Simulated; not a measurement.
# SrSH, a composed functional: a self-consistent calculation at fixed positions

Program: an electronic-structure code (development build), plane waves with its own PAW datasets. The system is an isolated atom, molecule or cluster in a periodic box.

## Input

Lengths are in Å, energies in eV and positions fractional. Keys for the starting density, mixing and convergence are left out.

```yaml
crystal:
  lattice:
    - [11.642509, 0.0, 0.0]
    - [0.0, 13.028748, 0.0]
    - [0.0, 0.0, 10.950949]
  atoms:
    - { symbol: Sr, position: [0.418377728, 0.502381141, 0.555201399] }
    - { symbol: S, position: [0.581622272, 0.626137003, 0.547792315] }
    - { symbol: H, position: [0.46455116, 0.373862997, 0.444798601] }
kpoints:
  mp_grid: { grid: [1, 1, 1], shift: [0.0, 0.0, 0.0] }
magnetization:
  spin_polarized: false
scf:
  occupations: { method: gaussian, width: 0.0287 }
  lower_state_search: "off"
hamiltonian:
  pseudopotentials: { kind: paw }
  xc:
    exchange: { pbe: { weight: 1.0, kappa: 1.051, mu: 0.1646 } }
    correlation: lyp
basis:
  ecutwfc: 420
```

## Result

- Free energy: -4419.1492 eV per cell, -1473.0497 eV per atom (its zero depends on the PAW datasets)
- Energy extrapolated to zero smearing: -4419.1343 eV per cell
- Valence electrons: 17
- k-points at the start of the run: 1
- Spin: not polarised

Electrons near each atom are the smooth valence density's integral over a sphere (radii in Å: Sr 1.40, S 1.32, H 0.66). The spheres may overlap, only waves up to 11 Å⁻¹ are summed, and the values aren't ionic charges.

| Atom | Electrons |
|---|---|
| Sr 1 | 8.13 |
| S 2 | 5.09 |
| H 3 | 0.60 |

Long-wave Fourier components of the smooth valence density, as its integral over the cell times exp(-iG·r), in electrons:

| h k l | d, Å | Re | Im |
|---|---|---|---|
| 0 1 0 | 13.029 | -14.0 | 3.60 |
| 1 0 0 | 11.643 | -14.2 | -1.45 |
| 0 0 1 | 10.951 | -15.1 | 4.23 |
| 1 1 0 | 8.681 | 9.48 | -0.70 |
| 1 -1 0 | 8.681 | 13.9 | 5.05 |
| 0 1 1 | 8.383 | 10.8 | -6.83 |
| 0 1 -1 | 8.383 | 14.1 | 0.50 |
| 1 0 1 | 7.977 | 13.1 | -2.12 |
| 1 0 -1 | 7.977 | 12.3 | 4.79 |
| 1 1 1 | 6.803 | -7.77 | 3.10 |
| 1 1 -1 | 6.803 | -9.18 | -1.99 |
| 1 -1 1 | 6.803 | -14.4 | -1.04 |
| 1 -1 -1 | 6.803 | -10.3 | -7.96 |
| 0 2 0 | 6.514 | 7.57 | -4.37 |

This state isn't known to be the ground state.
